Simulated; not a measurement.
# B2Dy2Al3, a composed functional: a self-consistent calculation at fixed positions

Program: an electronic-structure code (development build), plane waves with its own PAW datasets. The cell is a known structure type with other elements put in, at an estimated volume. It was generated, and needn't be a real material.

## Input

Lengths are in Å, energies in eV and positions fractional. Keys for the starting density, mixing and convergence are left out.

```yaml
crystal:
  lattice:
    - [0.0, 3.87104, 0.0]
    - [4.874359, -1.93552, 0.0]
    - [1.21093, 0.0, -6.206571]
  atoms:
    - { symbol: B, position: [0.0934, 0.1868, 0.3604] }
    - { symbol: B, position: [0.9066, 0.8132, 0.6396] }
    - { symbol: Dy, position: [0.61948, 0.23896, 0.67799] }
    - { symbol: Dy, position: [0.38052, 0.76104, 0.32201] }
    - { symbol: Al, position: [0.0, 0.0, 0.0] }
    - { symbol: Al, position: [0.3055, 0.611, 0.8662] }
    - { symbol: Al, position: [0.6945, 0.389, 0.1338] }
kpoints:
  mp_grid: { grid: [5, 4, 3], shift: [0.0, 0.0, 0.5] }
magnetization:
  spin_polarized: false
scf:
  occupations: { method: fermi_dirac }
  lower_state_search: standard
hamiltonian:
  pseudopotentials: { kind: paw }
  xc: { exchange: r2scan, correlation: pbesol }
basis:
  ecutwfc: 500
```

## Result

- Free energy: -23192.2538 eV per cell, -3313.1791 eV per atom (its zero depends on the PAW datasets)
- Energy extrapolated to zero smearing: -23191.9878 eV per cell
- Valence electrons: 55
- k-points at the start of the run: 31
- Spin: not polarised

Electrons near each atom are the smooth valence density's integral over a sphere (radii in Å: B 1.15, Dy 1.40, Al 1.40). The spheres may overlap, only waves up to 11 Å⁻¹ are summed, and the values aren't ionic charges.

| Atom | Electrons |
|---|---|
| B 1 | 2.51 |
| B 2 | 2.51 |
| Dy 3 | 17.91 |
| Dy 4 | 17.91 |
| Al 5 | 2.15 |
| Al 6 | 2.19 |
| Al 7 | 2.19 |

Long-wave Fourier components of the smooth valence density, as its integral over the cell times exp(-iG·r), in electrons:

| h k l | d, Å | Re | Im |
|---|---|---|---|
| 0 0 1 | 6.207 | -13.7 | 0.00 |
| 0 1 0 | 4.784 | 3.15 | 0.00 |
| 0 1 1 | 4.198 | 21.4 | 0.00 |
| 1 0 0 | 3.588 | -17.4 | 0.00 |
| 1 -1 0 | 3.588 | -17.4 | 0.00 |
| 0 1 -1 | 3.481 | -23.4 | 0.00 |
| 1 0 1 | 3.208 | -9.49 | 0.00 |
| 1 -1 -1 | 3.208 | -9.50 | 0.00 |
| 0 0 2 | 3.103 | -16.1 | 0.00 |
| 1 0 -1 | 3.014 | 22.7 | 0.00 |
| 1 -1 1 | 3.014 | 22.7 | 0.00 |
| 0 1 2 | 2.866 | -17.9 | 0.00 |
| 1 1 0 | 2.462 | 13.3 | 0.00 |
| 1 -2 0 | 2.462 | 13.3 | 0.00 |

This state isn't known to be the ground state.
